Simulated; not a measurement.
# WCo2S4, PBE: a self-consistent calculation at fixed positions

Program: an electronic-structure code (development build), plane waves with its own PAW datasets. The cell is a known structure type with other elements put in, at an estimated volume. It was generated, and needn't be a real material.

## Input

Lengths are in Å, energies in eV and positions fractional. Keys for the starting density, mixing and convergence are left out.

```yaml
crystal:
  lattice:
    - [0.0, 5.3914181, 0.0]
    - [5.3914181, 0.0, 0.0]
    - [2.69570955, 2.69570955, -4.98546908]
  atoms:
    - { symbol: W, position: [0.0, 0.0, 0.0] }
    - { symbol: Co, position: [0.0, 0.5, 0.0] }
    - { symbol: Co, position: [0.5, 0.0, 0.0] }
    - { symbol: S, position: [0.357, 0.357, 0.7622] }
    - { symbol: S, position: [0.643, 0.1192, 0.2378] }
    - { symbol: S, position: [0.8808, 0.8808, 0.7622] }
    - { symbol: S, position: [0.1192, 0.643, 0.2378] }
kpoints:
  mp_grid: { grid: [4, 4, 4], shift: [0.0, 0.0, 0.0] }
magnetization:
  spin_polarized: false
scf:
  occupations: { method: fermi_dirac }
hamiltonian:
  pseudopotentials: { kind: paw }
  xc: pbe
basis:
  ecutwfc: 420
```

## Result

- Free energy: -24247.7879 eV per cell, -3463.9697 eV per atom (its zero depends on the PAW datasets)
- Energy extrapolated to zero smearing: -24247.6638 eV per cell
- Valence electrons: 72
- k-points at the start of the run: 13
- Spin: not polarised

Electrons near each atom are the smooth valence density's integral over a sphere (radii in Å: W 1.40, Co 1.39, S 1.32). The spheres may overlap, only waves up to 11 Å⁻¹ are summed, and the values aren't ionic charges.

| Atom | Electrons |
|---|---|
| W 1 | 13.33 |
| Co 2 | 17.01 |
| Co 3 | 17.01 |
| S 4 | 5.60 |
| S 5 | 5.60 |
| S 6 | 5.60 |
| S 7 | 5.60 |

Long-wave Fourier components of the smooth valence density, as its integral over the cell times exp(-iG·r), in electrons:

| h k l | d, Å | Re | Im |
|---|---|---|---|
| 0 0 1 | 4.986 | 42.2 | 0.00 |
| 0 1 0 | 4.742 | 11.5 | 0.00 |
| 0 1 1 | 4.742 | 11.5 | 0.00 |
| 1 0 0 | 4.742 | 11.5 | 0.00 |
| 1 0 1 | 4.742 | 11.5 | 0.00 |
| 1 1 1 | 3.812 | -18.6 | 0.00 |
| 1 -1 0 | 3.812 | -18.6 | 0.00 |
| 1 1 2 | 3.028 | -17.9 | -10.4 |
| 1 1 0 | 3.028 | -17.9 | 10.4 |
| 1 -1 1 | 3.028 | -17.9 | 10.4 |
| 1 -1 -1 | 3.028 | -17.9 | -10.4 |
| 0 1 2 | 2.829 | 6.41 | 0.00 |
| 0 1 -1 | 2.829 | 6.41 | 0.00 |
| 1 0 2 | 2.829 | 6.41 | 0.00 |

This state isn't known to be the ground state.
